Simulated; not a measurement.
# CsIO3, HSE06: a self-consistent calculation at fixed positions

Program: an electronic-structure code (development build), plane waves with its own PAW datasets. The cell matches entry 4002889 of the Crystallography Open Database, at 1.033 times its volume per atom.

## Input

Lengths are in Å, energies in eV and positions fractional. Keys for the starting density, mixing and convergence are left out.

```yaml
crystal:
  lattice:
    - [3.338055, 1.927229, 2.724651]
    - [-3.338055, 1.927229, 2.724651]
    - [0.0, -3.854458, 2.724651]
  atoms:
    - { symbol: Cs, position: [0.3119, 0.3119, 0.3119] }
    - { symbol: I, position: [0.8033, 0.8033, 0.8033] }
    - { symbol: O, position: [0.8117, 0.3986, 0.8117] }
    - { symbol: O, position: [0.8117, 0.8117, 0.3986] }
    - { symbol: O, position: [0.3986, 0.8117, 0.8117] }
kpoints:
  mp_grid: { grid: [2, 2, 2], shift: [0, 0, 0] }
magnetization:
  spin_polarized: false
scf:
  occupations: { method: fermi_dirac }
hamiltonian:
  pseudopotentials: { kind: paw }
  xc: hse06
basis:
  ecutwfc: 420
```

## Result

The hybrid ran on the mesh above. Its free energy and density were then corrected to a 4×4×4 mesh, by adding the change that a PBE run showed between the two meshes.

- Free energy: -14890.7918 eV per cell, -2978.1584 eV per atom (its zero depends on the PAW datasets)
- Valence electrons: 44
- k-points at the start of the run: 4
- Spin: not polarised

Electrons near each atom are the smooth valence density's integral over a sphere (radii in Å: Cs 1.40, I 1.40, O 0.95). The spheres may overlap, only waves up to 11 Å⁻¹ are summed, and the values aren't ionic charges.

| Atom | Electrons |
|---|---|
| Cs 1 | 6.70 |
| I 2 | 15.40 |
| O 3 | 5.64 |
| O 4 | 5.64 |
| O 5 | 5.64 |

Long-wave Fourier components of the smooth valence density, as the integral over the cell of the density times exp(-iG·r), in electrons:

| h k l | d, Å | Re | Im |
|---|---|---|---|
| 1 0 0 | 4.720 | 1.86 | 13.9 |
| 0 0 1 | 4.720 | 1.86 | 13.9 |
| 0 1 0 | 4.720 | 1.86 | 13.9 |
| 1 -1 0 | 3.338 | 10.9 | 0.00 |
| 0 1 -1 | 3.338 | 10.9 | 0.00 |
| 1 0 -1 | 3.338 | 10.9 | 0.00 |
| 1 0 1 | 3.337 | -12.0 | 3.14 |
| 0 1 1 | 3.337 | -12.0 | 3.14 |
| 1 1 0 | 3.337 | -12.0 | 3.14 |
| 1 -1 1 | 2.725 | -3.99 | -2.74 |
| 1 -1 -1 | 2.725 | -3.99 | 2.74 |
| 1 1 -1 | 2.725 | -3.99 | -2.74 |
| 1 1 1 | 2.725 | 7.05 | -5.67 |
| 2 0 0 | 2.360 | -11.2 | 14.8 |

This state isn't known to be the ground state.
